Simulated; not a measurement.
# K, ωPBEh: a self-consistent calculation at fixed positions

Program: an electronic-structure code (development build), plane waves with its own PAW datasets. The cell is a known structure type with other elements put in, at an estimated volume. It was generated, and needn't be a real material.

## Input

Lengths are in Å, energies in eV and positions fractional. Keys for the starting density, mixing and convergence are left out.

```yaml
crystal:
  lattice:
    - [-2.544622, 2.544622, 2.544622]
    - [2.544622, -2.544622, 2.544622]
    - [2.544622, 2.544622, -2.544622]
  atoms:
    - { symbol: K, position: [0.0, 0.0, 0.0] }
kpoints:
  mp_grid: { grid: [3, 3, 3], shift: [0, 0, 0] }
magnetization:
  spin_polarized: false
scf:
  occupations: { method: fermi_dirac, width: 0.0685 }
hamiltonian:
  pseudopotentials: { kind: paw }
  xc: wpbeh
basis:
  ecutwfc: 420
```

## Result

The hybrid ran on the mesh above. Its free energy and density were then corrected to a 5×5×5 mesh, by adding the change that a PBE run showed between the two meshes.

- Free energy: -1539.4303 eV per cell, -1539.4303 eV per atom (its zero depends on the PAW datasets)
- Valence electrons: 9
- k-points at the start of the run: 4
- Spin: not polarised

Electrons near each atom are the smooth valence density's integral over a sphere (radii in Å: K 1.40). The spheres may overlap, only waves up to 11 Å⁻¹ are summed, and the values aren't ionic charges.

| Atom | Electrons |
|---|---|
| K 1 | 7.81 |

Long-wave Fourier components of the smooth valence density, as its integral over the cell times exp(-iG·r), in electrons:

| h k l | d, Å | Re | Im |
|---|---|---|---|
| 0 0 1 | 3.599 | 5.77 | 0.00 |
| 0 1 0 | 3.599 | 5.77 | 0.00 |
| 0 1 -1 | 3.599 | 5.77 | 0.00 |
| 1 0 0 | 3.599 | 5.77 | 0.00 |
| 1 0 -1 | 3.599 | 5.77 | 0.00 |
| 1 -1 0 | 3.599 | 5.77 | 0.00 |
| 1 1 -1 | 2.545 | 4.28 | 0.00 |
| 1 -1 1 | 2.545 | 4.28 | 0.00 |
| 1 -1 -1 | 2.545 | 4.28 | 0.00 |
| 0 1 1 | 2.078 | 3.17 | 0.00 |
| 0 1 -2 | 2.078 | 3.17 | 0.00 |
| 0 2 -1 | 2.078 | 3.17 | 0.00 |
| 1 0 1 | 2.078 | 3.17 | 0.00 |
| 1 0 -2 | 2.078 | 3.17 | 0.00 |

This state isn't known to be the ground state.
